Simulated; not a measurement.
# O2Ta3Li7, a composed functional: a self-consistent calculation at fixed positions

Program: an electronic-structure code (development build), plane waves with its own PAW datasets. The cell is a known structure type with other elements put in, at an estimated volume. It was generated, and needn't be a real material.

## Input

Lengths are in Å, energies in eV and positions fractional. Keys for the starting density, mixing and convergence are left out.

```yaml
crystal:
  lattice:
    - [0.0, 3.653574, 0.0]
    - [3.653574, 0.0, 0.0]
    - [1.826787, 1.826787, -9.78361]
  atoms:
    - { symbol: O, position: [0.0933, 0.0933, 0.8134] }
    - { symbol: O, position: [0.9067, 0.9067, 0.1866] }
    - { symbol: Ta, position: [0.3134, 0.3134, 0.3732] }
    - { symbol: Ta, position: [0.6866, 0.6866, 0.6268] }
    - { symbol: Li, position: [0.5933, 0.0933, 0.8134] }
    - { symbol: Li, position: [0.0933, 0.5933, 0.8134] }
    - { symbol: Li, position: [0.4067, 0.9067, 0.1866] }
    - { symbol: Li, position: [0.9067, 0.4067, 0.1866] }
    - { symbol: Li, position: [0.0, 0.0, 0.0] }
    - { symbol: Ta, position: [0.5, 0.5, 0.0] }
    - { symbol: Li, position: [0.1865, 0.1865, 0.627] }
    - { symbol: Li, position: [0.8135, 0.8135, 0.373] }
kpoints:
  mp_grid: { grid: [5, 5, 2], shift: [0.0, 0.0, 0.5] }
magnetization:
  spin_polarized: false
scf:
  occupations: { method: cold, width: 0.0191 }
  lower_state_search: "off"
hamiltonian:
  pseudopotentials: { kind: paw }
  xc: { exchange: r2scan, correlation: pbesol }
basis:
  ecutwfc: 500
```

## Result

- Free energy: -32436.2794 eV per cell, -2703.0233 eV per atom (its zero depends on the PAW datasets)
- Energy extrapolated to zero smearing: -32436.2795 eV per cell
- Valence electrons: 72
- k-points at the start of the run: 15
- Spin: not polarised

Electrons near each atom are the smooth valence density's integral over a sphere (radii in Å: O 0.95, Ta 1.40, Li 1.40). The spheres may overlap, only waves up to 11 Å⁻¹ are summed, and the values aren't ionic charges.

| Atom | Electrons |
|---|---|
| O 1 | 5.72 |
| O 2 | 5.72 |
| Ta 3 | 11.02 |
| Ta 4 | 11.02 |
| Li 5 | 4.38 |
| Li 6 | 4.38 |
| Li 7 | 4.38 |
| Li 8 | 4.38 |
| Li 9 | 4.39 |
| Ta 10 | 11.14 |
| Li 11 | 4.00 |
| Li 12 | 4.00 |

Long-wave Fourier components of the smooth valence density, as its integral over the cell times exp(-iG·r), in electrons:

| h k l | d, Å | Re | Im |
|---|---|---|---|
| 0 0 1 | 9.784 | 2.96 | 0.00 |
| 0 0 2 | 4.892 | -2.57 | 0.00 |
| 0 1 0 | 3.591 | -2.00 | 0.00 |
| 0 1 1 | 3.591 | -2.01 | 0.00 |
| 1 0 0 | 3.591 | -2.00 | 0.00 |
| 1 0 1 | 3.591 | -2.01 | 0.00 |
| 0 0 3 | 3.261 | 6.12 | 0.00 |
| 0 1 2 | 3.188 | 2.53 | 0.00 |
| 0 1 -1 | 3.188 | 2.52 | 0.00 |
| 1 0 2 | 3.188 | 2.53 | 0.00 |
| 1 0 -1 | 3.188 | 2.52 | 0.00 |
| 0 1 3 | 2.671 | -18.8 | 0.00 |
| 0 1 -2 | 2.671 | -18.8 | 0.00 |
| 1 0 3 | 2.671 | -18.8 | 0.00 |

This state isn't known to be the ground state.
